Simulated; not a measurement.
# Se2SmRbSi, PBE: a self-consistent calculation at fixed positions

Program: an electronic-structure code (development build), plane waves with its own PAW datasets. The cell is a crystal's, with a point defect. It was generated, and needn't be a real material.

## Input

Lengths are in Å, energies in eV and positions fractional. Keys for the starting density, mixing and convergence are left out.

```yaml
crystal:
  lattice:
    - [2.223376, 3.782056, -0.000742]
    - [-2.248716, 3.796686, 0.02327]
    - [-0.035776, -2.502294, 8.373176]
  atoms:
    - { symbol: Se, position: [0.224334, 0.30408, 0.705802] }
    - { symbol: Se, position: [0.788749, 0.818266, 0.32794] }
    - { symbol: Sm, position: [0.49725, 0.543881, 0.515965] }
    - { symbol: Rb, position: [0.033927, 0.032687, 0.02036] }
    - { symbol: Si, position: [0.904315, 0.001873, 0.667773] }
kpoints:
  mp_grid: { grid: [5, 5, 2], shift: [0.0, 0.0, 0.5] }
magnetization:
  spin_polarized: false
scf:
  occupations: { method: fermi_dirac }
  lower_state_search: "off"
hamiltonian:
  pseudopotentials: { kind: paw }
  xc: pbe
basis:
  ecutwfc: 420
```

## Result

- Free energy: -23084.6802 eV per cell, -4616.9360 eV per atom (its zero depends on the PAW datasets)
- Energy extrapolated to zero smearing: -23084.3242 eV per cell
- Valence electrons: 61
- k-points at the start of the run: 25
- Spin: not polarised

Electrons near each atom are the smooth valence density's integral over a sphere (radii in Å: Se 1.40, Sm 1.40, Rb 1.40, Si 1.40). The spheres may overlap, only waves up to 11 Å⁻¹ are summed, and the values aren't ionic charges.

| Atom | Electrons |
|---|---|
| Se 1 | 15.20 |
| Se 2 | 15.03 |
| Sm 3 | 13.85 |
| Rb 4 | 7.49 |
| Si 5 | 3.52 |

Long-wave Fourier components of the smooth valence density, as its integral over the cell times exp(-iG·r), in electrons:

| h k l | d, Å | Re | Im |
|---|---|---|---|
| 0 0 1 | 8.380 | -19.6 | 4.58 |
| 0 0 2 | 4.190 | -2.92 | -1.54 |
| 0 1 0 | 3.825 | -2.01 | 1.41 |
| 1 0 0 | 3.793 | 1.21 | -0.39 |
| 1 1 -1 | 3.744 | -1.98 | -2.85 |
| 0 1 -1 | 3.680 | -7.74 | 2.72 |
| 1 0 -1 | 3.679 | -8.47 | -2.50 |
| 1 1 0 | 3.634 | -5.45 | 5.96 |
| 0 1 1 | 3.309 | 31.2 | -13.8 |
| 1 0 1 | 3.268 | 31.5 | -4.64 |
| 1 1 -2 | 3.237 | 32.1 | -4.75 |
| 1 0 -2 | 3.061 | 6.19 | 0.68 |
| 0 1 -2 | 3.045 | 9.20 | -0.74 |
| 1 1 1 | 3.035 | 5.49 | -5.07 |

This state isn't known to be the ground state.
